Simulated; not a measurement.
# Si4O8, r2SCAN: a self-consistent calculation at fixed positions

Program: an electronic-structure code (development build), plane waves with its own PAW datasets. The cell matches entry 9008228 of the Crystallography Open Database, at 0.989 times its volume per atom.

## Input

Lengths are in Å, energies in eV and positions fractional. Keys for the starting density, mixing and convergence are left out.

```yaml
crystal:
  lattice:
    - [4.97463277, 0.0, 0.0]
    - [0.0, 4.97463277, 0.0]
    - [0.0, 0.0, 6.97923143]
  atoms:
    - { symbol: Si, position: [0.29665, 0.29665, 0.0] }
    - { symbol: Si, position: [0.20335, 0.79665, 0.25] }
    - { symbol: Si, position: [0.70335, 0.70335, 0.5] }
    - { symbol: Si, position: [0.79665, 0.20335, 0.75] }
    - { symbol: O, position: [0.2406, 0.0966, 0.17468] }
    - { symbol: O, position: [0.4034, 0.7406, 0.42468] }
    - { symbol: O, position: [0.7594, 0.9034, 0.67468] }
    - { symbol: O, position: [0.5966, 0.2594, 0.92468] }
    - { symbol: O, position: [0.7406, 0.4034, 0.57532] }
    - { symbol: O, position: [0.9034, 0.7594, 0.32532] }
    - { symbol: O, position: [0.2594, 0.5966, 0.07532] }
    - { symbol: O, position: [0.0966, 0.2406, 0.82532] }
kpoints:
  mp_grid: { grid: [4, 4, 3], shift: [0.0, 0.0, 0.0] }
magnetization:
  spin_polarized: false
scf:
  occupations: { method: tetrahedron }
  lower_state_search: "off"
hamiltonian:
  pseudopotentials: { kind: paw }
  xc: r2scan
basis:
  ecutwfc: 500
```

## Result

- Free energy: -7120.2162 eV per cell, -593.3514 eV per atom (its zero depends on the PAW datasets)
- Valence electrons: 64
- k-points at the start of the run: 12
- Spin: not polarised

Electrons near each atom are the smooth valence density's integral over a sphere (radii in Å: Si 1.40, O 0.95). The spheres may overlap, only waves up to 11 Å⁻¹ are summed, and the values aren't ionic charges.

| Atom | Electrons |
|---|---|
| Si 1 | 7.71 |
| Si 2 | 7.71 |
| Si 3 | 7.71 |
| Si 4 | 7.71 |
| O 5 | 6.05 |
| O 6 | 6.05 |
| O 7 | 6.05 |
| O 8 | 6.05 |
| O 9 | 6.05 |
| O 10 | 6.05 |
| O 11 | 6.05 |
| O 12 | 6.05 |

Long-wave Fourier components of the smooth valence density, as its integral over the cell times exp(-iG·r), in electrons:

| h k l | d, Å | Re | Im |
|---|---|---|---|
| 0 1 1 | 4.051 | 14.6 | -14.6 |
| 0 1 -1 | 4.051 | -14.6 | -14.6 |
| 1 0 1 | 4.051 | -14.6 | -14.6 |
| 1 0 -1 | 4.051 | 14.6 | -14.6 |
| 1 1 0 | 3.518 | 2.31 | 0.00 |
| 1 -1 0 | 3.518 | 2.31 | 0.00 |
| 1 1 1 | 3.141 | 0.00 | 6.85 |
| 1 1 -1 | 3.141 | 0.00 | 6.85 |
| 1 -1 1 | 3.141 | -6.85 | 0.00 |
| 1 -1 -1 | 3.141 | 6.85 | 0.00 |
| 0 1 2 | 2.857 | -10.0 | 0.00 |
| 0 1 -2 | 2.857 | -10.0 | 0.00 |
| 1 0 2 | 2.857 | -10.0 | 0.00 |
| 1 0 -2 | 2.857 | -10.0 | 0.00 |

This state isn't known to be the ground state.
